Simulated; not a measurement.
# Mg4O4H4F4, PBE: a self-consistent calculation at fixed positions

Program: an electronic-structure code (development build), plane waves with its own PAW datasets. The cell is strained, with displaced atoms. It was generated, and needn't be a real material.

## Input

Lengths are in Å, energies in eV and positions fractional. Keys for the starting density, mixing and convergence are left out.

```yaml
crystal:
  lattice:
    - [10.019786, 0.049215, -0.0656]
    - [0.014926, 2.973641, -0.025193]
    - [-0.030281, -0.038344, 4.58563]
  atoms:
    - { symbol: Mg, position: [0.133236, 0.746959, 0.506902] }
    - { symbol: Mg, position: [0.366783, 0.248055, 0.012245] }
    - { symbol: Mg, position: [0.631503, 0.754011, 0.992436] }
    - { symbol: Mg, position: [0.867031, 0.253234, 0.487343] }
    - { symbol: O, position: [0.453826, 0.750447, 0.785709] }
    - { symbol: O, position: [0.048075, 0.241803, 0.282241] }
    - { symbol: O, position: [0.951132, 0.744833, 0.712654] }
    - { symbol: O, position: [0.549032, 0.255003, 0.216494] }
    - { symbol: H, position: [0.925527, 0.746603, 0.917093] }
    - { symbol: H, position: [0.574128, 0.244252, 0.420565] }
    - { symbol: H, position: [0.42343, 0.747074, 0.581435] }
    - { symbol: H, position: [0.075432, 0.252307, 0.080449] }
    - { symbol: F, position: [0.204001, 0.254743, 0.752885] }
    - { symbol: F, position: [0.290733, 0.740696, 0.250142] }
    - { symbol: F, position: [0.706703, 0.24851, 0.751692] }
    - { symbol: F, position: [0.79301, 0.749054, 0.255271] }
kpoints:
  mp_grid: { grid: [2, 6, 4], shift: [0.0, 0.5, 0.5] }
magnetization:
  spin_polarized: false
scf:
  occupations: { method: fermi_dirac }
  lower_state_search: "off"
hamiltonian:
  pseudopotentials: { kind: paw }
  xc: pbe
basis:
  ecutwfc: 420
```

## Result

- Free energy: -13278.9699 eV per cell, -829.9356 eV per atom (its zero depends on the PAW datasets)
- Energy extrapolated to zero smearing: -13278.9699 eV per cell
- Valence electrons: 96
- k-points at the start of the run: 24
- Spin: not polarised

Electrons near each atom are the smooth valence density's integral over a sphere (radii in Å: Mg 1.40, O 0.95, H 0.66, F 0.96). The spheres may overlap, only waves up to 11 Å⁻¹ are summed, and the values aren't ionic charges.

| Atom | Electrons |
|---|---|
| Mg 1 | 10.03 |
| Mg 2 | 9.95 |
| Mg 3 | 10.04 |
| Mg 4 | 10.06 |
| O 5 | 5.94 |
| O 6 | 5.96 |
| O 7 | 5.95 |
| O 8 | 5.96 |
| H 9 | 1.03 |
| H 10 | 1.06 |
| H 11 | 1.02 |
| H 12 | 1.05 |
| F 13 | 6.78 |
| F 14 | 6.78 |
| F 15 | 6.78 |
| F 16 | 6.79 |

Long-wave Fourier components of the smooth valence density, as its integral over the cell times exp(-iG·r), in electrons:

| h k l | d, Å | Re | Im |
|---|---|---|---|
| 1 0 0 | 10.019 | 0.14 | 0.06 |
| 2 0 0 | 5.009 | -5.31 | -0.52 |
| 0 0 1 | 4.585 | -0.05 | -0.56 |
| 1 0 -1 | 4.190 | -23.8 | -0.25 |
| 1 0 1 | 4.149 | -24.0 | -0.40 |
| 2 0 -1 | 3.404 | -1.82 | -0.60 |
| 2 0 1 | 3.360 | 2.18 | -0.02 |
| 3 0 0 | 3.340 | -0.62 | 0.37 |
| 0 1 0 | 2.973 | -0.54 | -0.01 |
| 1 1 0 | 2.858 | -0.14 | 0.30 |
| 1 -1 0 | 2.843 | -0.21 | 0.48 |
| 3 0 -1 | 2.716 | 19.7 | 0.36 |
| 3 0 1 | 2.683 | 20.1 | -0.03 |
| 2 1 0 | 2.568 | 5.70 | -0.34 |

This state isn't known to be the ground state.
